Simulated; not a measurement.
# FeTi, r2SCAN: a self-consistent calculation at fixed positions

Program: an electronic-structure code (development build), plane waves with its own PAW datasets. The cell is a known structure type with other elements put in, at an estimated volume. It was generated, and needn't be a real material.

## Input

Lengths are in Å, energies in eV and positions fractional. Keys for the starting density, mixing and convergence are left out.

```yaml
crystal:
  lattice:
    - [2.968367, 0.0, 0.0]
    - [0.0, 2.968367, 0.0]
    - [0.0, 0.0, 2.968367]
  atoms:
    - { symbol: Fe, position: [0.5, 0.5, 0.5], spin: 4.0 }
    - { symbol: Ti, position: [0.0, 0.0, 0.0], spin: 1.0 }
kpoints:
  mp_grid: { grid: [6, 6, 6], shift: [0.0, 0.0, 0.0] }
magnetization:
  spin_polarized: true
scf:
  occupations: { method: methfessel_paxton, width: 0.1453 }
hamiltonian:
  pseudopotentials: { kind: paw }
  xc: r2scan
basis:
  ecutwfc: 500
```

## Result

- Free energy: -6990.7084 eV per cell, -3495.3542 eV per atom (its zero depends on the PAW datasets)
- Energy extrapolated to zero smearing: -6990.7083 eV per cell
- Valence electrons: 28
- k-points at the start of the run: 20
- Spin: collinear
- Total spin moment of the cell: about 0.0 μB

Electrons near each atom are the smooth valence density's integral over a sphere (radii in Å: Fe 1.40, Ti 1.40). The spheres may overlap, only waves up to 11 Å⁻¹ are summed, and the values aren't ionic charges. The spin moments are the program's own, from other spheres that don't overlap.

| Atom | Electrons | Spin moment, μB |
|---|---|---|
| Fe 1 | 16.03 | 0.13 |
| Ti 2 | 11.21 | -0.07 |

Long-wave Fourier components of the smooth valence density, as its integral over the cell times exp(-iG·r), in electrons:

| h k l | d, Å | Re | Im |
|---|---|---|---|
| 0 0 1 | 2.968 | -4.20 | 0.00 |
| 0 1 0 | 2.968 | -4.20 | 0.00 |
| 1 0 0 | 2.968 | -4.20 | 0.00 |
| 0 1 1 | 2.099 | 13.8 | 0.00 |
| 0 1 -1 | 2.099 | 13.8 | 0.00 |
| 1 0 1 | 2.099 | 13.8 | 0.00 |
| 1 0 -1 | 2.099 | 13.8 | 0.00 |
| 1 1 0 | 2.099 | 13.8 | 0.00 |
| 1 -1 0 | 2.099 | 13.8 | 0.00 |
| 1 1 1 | 1.714 | -3.19 | 0.00 |
| 1 1 -1 | 1.714 | -3.19 | 0.00 |
| 1 -1 1 | 1.714 | -3.19 | 0.00 |
| 1 -1 -1 | 1.714 | -3.19 | 0.00 |
| 0 0 2 | 1.484 | 8.68 | 0.00 |

This state isn't known to be the ground state.
